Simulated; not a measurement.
# Cu2Cl2O2, a composed functional: a self-consistent calculation at fixed positions

Program: an electronic-structure code (development build), plane waves with its own PAW datasets. The cell is a known structure type with other elements put in, at an estimated volume. It was generated, and needn't be a real material.

## Input

Lengths are in Å, energies in eV and positions fractional. Keys for the starting density, mixing and convergence are left out.

```yaml
crystal:
  lattice:
    - [3.712524, 0.0, 0.0]
    - [0.0, 3.310906, 0.0]
    - [0.0, 0.0, 7.86585]
  atoms:
    - { symbol: Cu, position: [0.0, 0.5, 0.122], spin: 1.0 }
    - { symbol: Cu, position: [0.5, 0.0, 0.878], spin: -1.0 }
    - { symbol: Cl, position: [0.0, 0.0, 0.32] }
    - { symbol: Cl, position: [0.5, 0.5, 0.68] }
    - { symbol: O, position: [0.0, 0.0, 0.935] }
    - { symbol: O, position: [0.5, 0.5, 0.065] }
kpoints:
  mp_grid: { grid: [5, 5, 3], shift: [0, 0, 0] }
magnetization:
  spin_polarized: true
scf:
  occupations: { method: fermi_dirac }
hamiltonian:
  pseudopotentials: { kind: paw }
  xc:
    exchange: hjs_pbesol
    correlation: pbesol
    exx: { coeff: 0.248, omega: 0.173 }
basis:
  ecutwfc: 420
```

## Result

- Free energy: -16451.4085 eV per cell, -2741.9014 eV per atom (its zero depends on the PAW datasets)
- Energy extrapolated to zero smearing: -16451.4083 eV per cell
- Valence electrons: 64
- k-points at the start of the run: 18
- Spin: collinear
- Total spin moment of the cell: about 0.0 μB

Electrons near each atom are the smooth valence density's integral over a sphere (radii in Å: Cu 1.40, Cl 1.28, O 0.95). The spheres may overlap, only waves up to 11 Å⁻¹ are summed, and the values aren't ionic charges. The spin moments are the program's own, from other spheres that don't overlap.

| Atom | Electrons | Spin moment, μB |
|---|---|---|
| Cu 1 | 18.96 | 0.95 |
| Cu 2 | 18.96 | -0.95 |
| Cl 3 | 6.19 | 0.26 |
| Cl 4 | 6.19 | -0.26 |
| O 5 | 5.60 | 0.17 |
| O 6 | 5.60 | -0.17 |

Long-wave Fourier components of the smooth valence density, as its integral over the cell times exp(-iG·r), in electrons:

| h k l | d, Å | Re | Im |
|---|---|---|---|
| 0 0 1 | 7.866 | 31.2 | 0.00 |
| 0 0 2 | 3.933 | 2.11 | 0.00 |
| 1 0 1 | 3.357 | 0.00 | -24.2 |
| 1 0 -1 | 3.357 | 0.00 | 24.2 |
| 0 1 1 | 3.052 | 0.00 | 17.1 |
| 0 1 -1 | 3.052 | 0.00 | -17.1 |
| 1 0 2 | 2.700 | 0.00 | -16.9 |
| 1 0 -2 | 2.700 | 0.00 | 16.9 |
| 0 0 3 | 2.622 | -9.79 | 0.00 |
| 0 1 2 | 2.533 | 0.00 | 36.0 |
| 0 1 -2 | 2.533 | 0.00 | -36.0 |
| 1 1 0 | 2.471 | -13.5 | 0.00 |
| 1 -1 0 | 2.471 | -13.5 | 0.00 |
| 1 1 1 | 2.357 | -13.4 | 0.00 |

This state isn't known to be the ground state.
